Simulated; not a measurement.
# Al2Se6S, r2SCAN: a self-consistent calculation at fixed positions

Program: an electronic-structure code (development build), plane waves with its own PAW datasets. The cell is a crystal's, with a point defect. It was generated, and needn't be a real material.

## Input

Lengths are in Å, energies in eV and positions fractional. Keys for the starting density, mixing and convergence are left out.

```yaml
crystal:
  lattice:
    - [-2.523492, 8.017988, 5.218979]
    - [5.351557, 0.067325, 0.052948]
    - [2.658142, 2.596398, -5.031416]
  atoms:
    - { symbol: Al, position: [0.019872, 0.02289, 0.006178] }
    - { symbol: Al, position: [0.498648, 0.994961, 0.472636] }
    - { symbol: Se, position: [0.226225, 0.45944, 0.295112] }
    - { symbol: Se, position: [0.747331, 0.499405, 0.771954] }
    - { symbol: Se, position: [0.097786, 0.720607, 0.608626] }
    - { symbol: Se, position: [0.613838, 0.777302, 0.075094] }
    - { symbol: Se, position: [0.383901, 0.221217, 0.847048] }
    - { symbol: Se, position: [0.8694, 0.249881, 0.398219] }
    - { symbol: S, position: [0.778786, 0.042201, 0.811468] }
kpoints:
  mp_grid: { grid: [2, 4, 3], shift: [0.5, 0.5, 0.0] }
magnetization:
  spin_polarized: false
scf:
  occupations: { method: gaussian, width: 0.0154 }
  lower_state_search: "off"
hamiltonian:
  pseudopotentials: { kind: paw }
  xc: r2scan
basis:
  ecutwfc: 500
```

## Result

- Free energy: -34846.3266 eV per cell, -3871.8141 eV per atom (its zero depends on the PAW datasets)
- Energy extrapolated to zero smearing: -34846.3251 eV per cell
- Valence electrons: 108
- k-points at the start of the run: 12
- Spin: not polarised

Electrons near each atom are the smooth valence density's integral over a sphere (radii in Å: Al 1.40, Se 1.40, S 1.32). The spheres may overlap, only waves up to 11 Å⁻¹ are summed, and the values aren't ionic charges.

| Atom | Electrons |
|---|---|
| Al 1 | 1.47 |
| Al 2 | 1.41 |
| Se 3 | 14.51 |
| Se 4 | 14.69 |
| Se 5 | 14.50 |
| Se 6 | 14.75 |
| Se 7 | 14.52 |
| Se 8 | 14.63 |
| S 9 | 5.26 |

Long-wave Fourier components of the smooth valence density, as its integral over the cell times exp(-iG·r), in electrons:

| h k l | d, Å | Re | Im |
|---|---|---|---|
| 1 0 0 | 9.550 | 2.97 | 7.38 |
| 0 0 1 | 5.637 | -1.88 | 9.94 |
| 1 0 -1 | 5.102 | -20.8 | 11.5 |
| 0 1 0 | 4.776 | -17.6 | -4.92 |
| 2 0 0 | 4.775 | -20.7 | -2.41 |
| 1 -1 -1 | 4.701 | -20.7 | -1.47 |
| 0 1 1 | 4.660 | 6.89 | 6.95 |
| 1 0 1 | 4.640 | -35.9 | 4.21 |
| 1 -1 0 | 4.609 | -4.23 | 3.80 |
| 1 1 0 | 3.999 | -8.40 | 4.55 |
| 2 -1 -1 | 3.881 | 3.20 | 8.56 |
| 2 0 -1 | 3.855 | 5.38 | -3.11 |
| 1 1 1 | 3.814 | -23.3 | -7.85 |
| 2 -1 0 | 3.721 | -24.8 | -1.80 |

This state isn't known to be the ground state.
